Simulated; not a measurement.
# Nb4Hf6Ga6, PBE: a self-consistent calculation at fixed positions

Program: an electronic-structure code (development build), plane waves with its own PAW datasets. The cell matches entry 1523236 of the Crystallography Open Database, at 0.987 times its volume per atom.

## Input

Lengths are in Å, energies in eV and positions fractional. Keys for the starting density, mixing and convergence are left out.

```yaml
crystal:
  lattice:
    - [3.922742, 6.794385, 0.0]
    - [-3.922742, 6.794385, 0.0]
    - [0.0, 0.0, 5.42383]
  atoms:
    - { symbol: Nb, position: [0.3333, 0.3334, 0.0] }
    - { symbol: Nb, position: [0.6666, 0.6667, 0.5] }
    - { symbol: Nb, position: [0.6667, 0.6666, 0.0] }
    - { symbol: Nb, position: [0.3334, 0.3333, 0.5] }
    - { symbol: Hf, position: [0.244, 0.756, 0.25] }
    - { symbol: Hf, position: [0.244, 0.0, 0.75] }
    - { symbol: Hf, position: [0.0, 0.244, 0.25] }
    - { symbol: Hf, position: [0.756, 0.244, 0.75] }
    - { symbol: Hf, position: [0.756, 0.0, 0.25] }
    - { symbol: Hf, position: [0.0, 0.756, 0.75] }
    - { symbol: Ga, position: [0.61, 0.39, 0.25] }
    - { symbol: Ga, position: [0.61, 0.0, 0.75] }
    - { symbol: Ga, position: [0.0, 0.61, 0.25] }
    - { symbol: Ga, position: [0.39, 0.61, 0.75] }
    - { symbol: Ga, position: [0.39, 0.0, 0.25] }
    - { symbol: Ga, position: [0.0, 0.39, 0.75] }
kpoints:
  mp_grid: { grid: [3, 3, 4], shift: [0.0, 0.0, 0.0] }
magnetization:
  spin_polarized: false
scf:
  occupations: { method: fermi_dirac }
  lower_state_search: "off"
hamiltonian:
  pseudopotentials: { kind: paw }
  xc: pbe
basis:
  ecutwfc: 420
```

## Result

- Free energy: -135242.7011 eV per cell, -8452.6688 eV per atom (its zero depends on the PAW datasets)
- Energy extrapolated to zero smearing: -135242.5966 eV per cell
- Valence electrons: 286
- k-points at the start of the run: 14
- Spin: not polarised

Electrons near each atom are the smooth valence density's integral over a sphere (radii in Å: Nb 1.40, Hf 1.40, Ga 1.40). The spheres may overlap, only waves up to 11 Å⁻¹ are summed, and the values aren't ionic charges.

| Atom | Electrons |
|---|---|
| Nb 1 | 11.40 |
| Nb 2 | 11.40 |
| Nb 3 | 11.40 |
| Nb 4 | 11.40 |
| Hf 5 | 23.95 |
| Hf 6 | 23.96 |
| Hf 7 | 23.96 |
| Hf 8 | 23.95 |
| Hf 9 | 23.96 |
| Hf 10 | 23.96 |
| Ga 11 | 12.53 |
| Ga 12 | 12.53 |
| Ga 13 | 12.53 |
| Ga 14 | 12.53 |
| Ga 15 | 12.53 |
| Ga 16 | 12.53 |

Long-wave Fourier components of the smooth valence density, as its integral over the cell times exp(-iG·r), in electrons:

| h k l | d, Å | Re | Im |
|---|---|---|---|
| 0 1 0 | 6.794 | 15.4 | 0.00 |
| 1 0 0 | 6.794 | 15.4 | 0.00 |
| 1 1 0 | 6.794 | 15.4 | 0.00 |
| 1 -1 0 | 3.923 | -30.4 | 0.00 |
| 1 2 0 | 3.923 | -30.4 | 0.00 |
| 2 1 0 | 3.923 | -30.4 | 0.00 |
| 0 2 0 | 3.397 | -26.2 | 0.00 |
| 2 0 0 | 3.397 | -26.2 | 0.00 |
| 2 2 0 | 3.397 | -26.2 | 0.00 |
| 1 -1 1 | 3.179 | 26.7 | 0.00 |
| 1 -1 -1 | 3.179 | -26.7 | 0.00 |
| 1 2 1 | 3.179 | 26.7 | 0.00 |
| 1 2 -1 | 3.179 | -26.7 | 0.00 |
| 2 1 1 | 3.179 | -26.7 | 0.00 |

This state isn't known to be the ground state.
